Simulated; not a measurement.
# BaSnAg2S4, BLYP: a self-consistent calculation at fixed positions

Program: an electronic-structure code (development build), plane waves with its own PAW datasets. The cell is strained, with displaced atoms. It was generated, and needn't be a real material. It carries a charge of +1 e.

## Input

Lengths are in Å, energies in eV and positions fractional. Keys for the starting density, mixing and convergence are left out.

```yaml
crystal:
  lattice:
    - [-3.403094, 3.977716, 3.503197]
    - [3.654931, -3.856852, 3.62193]
    - [3.449879, 3.897931, -3.360062]
  atoms:
    - { symbol: Ba, position: [0.008513, 0.979766, 0.995202] }
    - { symbol: Sn, position: [0.516669, 0.014469, 0.490188] }
    - { symbol: Ag, position: [0.231202, 0.530729, 0.718377] }
    - { symbol: Ag, position: [0.814336, 0.509018, 0.319347] }
    - { symbol: S, position: [0.523801, 0.403167, 0.5192] }
    - { symbol: S, position: [0.869959, 0.992723, 0.459793] }
    - { symbol: S, position: [0.458667, 0.988705, 0.870824] }
    - { symbol: S, position: [0.14935, 0.610643, 0.153224] }
kpoints:
  mp_grid: { grid: [4, 4, 4], shift: [0.5, 0.5, 0.0] }
magnetization:
  spin_polarized: false
scf:
  occupations: { method: fermi_dirac }
  lower_state_search: "off"
hamiltonian:
  pseudopotentials: { kind: paw }
  xc: blyp
total_charge: 1
basis:
  ecutwfc: 420
```

## Result

- Free energy: -30860.9252 eV per cell, -3857.6156 eV per atom (its zero depends on the PAW datasets)
- Energy extrapolated to zero smearing: -30860.8780 eV per cell
- Valence electrons: 85
- k-points at the start of the run: 32
- Spin: not polarised

Electrons near each atom are the smooth valence density's integral over a sphere (radii in Å: Ba 1.40, Sn 1.40, Ag 1.40, S 1.32). The spheres may overlap, only waves up to 11 Å⁻¹ are summed, and the values aren't ionic charges.

| Atom | Electrons |
|---|---|
| Ba 1 | 7.31 |
| Sn 2 | 12.34 |
| Ag 3 | 17.91 |
| Ag 4 | 17.93 |
| S 5 | 5.31 |
| S 6 | 5.30 |
| S 7 | 5.27 |
| S 8 | 5.27 |

Long-wave Fourier components of the smooth valence density, as the integral over the cell of the density times exp(-iG·r), in electrons:

| h k l | d, Å | Re | Im |
|---|---|---|---|
| 1 0 0 | 5.368 | 0.72 | -1.27 |
| 0 0 1 | 5.295 | -17.9 | -0.33 |
| 1 -1 0 | 5.243 | -17.6 | -0.56 |
| 0 1 0 | 5.210 | -12.7 | 4.75 |
| 0 1 -1 | 5.187 | 5.66 | 1.93 |
| 1 0 -1 | 4.849 | -13.7 | -1.62 |
| 1 -1 1 | 3.936 | -16.1 | 2.89 |
| 1 1 -1 | 3.554 | 29.6 | -6.39 |
| 1 -1 -1 | 3.545 | 30.5 | 1.27 |
| 1 0 1 | 3.191 | 32.6 | -14.8 |
| 1 -2 1 | 3.093 | 30.5 | -8.72 |
| 2 -1 0 | 3.081 | 32.4 | 3.46 |
| 1 1 0 | 3.062 | -7.42 | 8.43 |
| 0 1 1 | 3.045 | 3.15 | 4.66 |

This state isn't known to be the ground state.
